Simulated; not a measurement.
# Tl2Au2P2H6, a composed functional: a self-consistent calculation at fixed positions

Program: an electronic-structure code (development build), plane waves with its own PAW datasets. The cell is a known structure type with other elements put in, at an estimated volume. It was generated, and needn't be a real material.

## Input

Lengths are in Å, energies in eV and positions fractional. Keys for the starting density, mixing and convergence are left out.

```yaml
crystal:
  lattice:
    - [5.063479, 2.965074, 0.0]
    - [5.063479, -2.965074, 0.0]
    - [-1.602314, -2.965074, -5.952135]
  atoms:
    - { symbol: Tl, position: [0.0527, 0.28499, 0.76771] }
    - { symbol: Tl, position: [0.9473, 0.71501, 0.23229] }
    - { symbol: Au, position: [0.2386, 0.7614, 0.0] }
    - { symbol: Au, position: [0.7614, 0.2386, 0.0] }
    - { symbol: P, position: [0.3787, 0.0303, 0.3484] }
    - { symbol: P, position: [0.6213, 0.9697, 0.6516] }
    - { symbol: H, position: [0.42261, 0.2355, 0.18711] }
    - { symbol: H, position: [0.57739, 0.7645, 0.81289] }
    - { symbol: H, position: [0.99352, 0.80697, 0.67271] }
    - { symbol: H, position: [0.52032, 0.67919, 0.32729] }
    - { symbol: H, position: [0.00648, 0.19303, 0.32729] }
    - { symbol: H, position: [0.47968, 0.32081, 0.67271] }
kpoints:
  mp_grid: { grid: [4, 4, 3], shift: [0.5, 0.0, 0.5] }
magnetization:
  spin_polarized: false
scf:
  occupations: { method: fermi_dirac }
  lower_state_search: "off"
hamiltonian:
  pseudopotentials: { kind: paw }
  xc: { exchange: b88, correlation: lyp }
basis:
  ecutwfc: 420
```

## Result

- Free energy: -50902.4098 eV per cell, -4241.8675 eV per atom (its zero depends on the PAW datasets)
- Energy extrapolated to zero smearing: -50902.3500 eV per cell
- Valence electrons: 80
- k-points at the start of the run: 24
- Spin: not polarised

Electrons near each atom are the smooth valence density's integral over a sphere (radii in Å: Tl 1.40, Au 1.40, P 1.39, H 0.66). The spheres may overlap, only waves up to 11 Å⁻¹ are summed, and the values aren't ionic charges.

| Atom | Electrons |
|---|---|
| Tl 1 | 11.25 |
| Tl 2 | 11.25 |
| Au 3 | 17.83 |
| Au 4 | 17.83 |
| P 5 | 5.00 |
| P 6 | 5.00 |
| H 7 | 0.56 |
| H 8 | 0.56 |
| H 9 | 0.57 |
| H 10 | 0.57 |
| H 11 | 0.57 |
| H 12 | 0.57 |

Long-wave Fourier components of the smooth valence density, as its integral over the cell times exp(-iG·r), in electrons:

| h k l | d, Å | Re | Im |
|---|---|---|---|
| 0 0 1 | 5.952 | 30.3 | 0.00 |
| 0 1 0 | 4.910 | 4.46 | 0.00 |
| 1 0 -1 | 4.910 | 4.46 | 0.00 |
| 1 1 0 | 4.889 | 15.4 | 0.00 |
| 0 1 1 | 4.454 | 14.1 | 0.00 |
| 1 0 0 | 4.454 | 14.1 | 0.00 |
| 1 1 -1 | 4.377 | 19.3 | 0.00 |
| 1 1 1 | 3.373 | 36.4 | 0.00 |
| 0 1 -1 | 3.352 | -13.8 | 0.00 |
| 1 0 -2 | 3.352 | -13.8 | 0.00 |
| 0 0 2 | 2.976 | 6.49 | 0.00 |
| 1 -1 -1 | 2.965 | -7.04 | 0.00 |
| 0 1 2 | 2.939 | 6.21 | 0.00 |
| 1 0 1 | 2.939 | 6.22 | 0.00 |

This state isn't known to be the ground state.
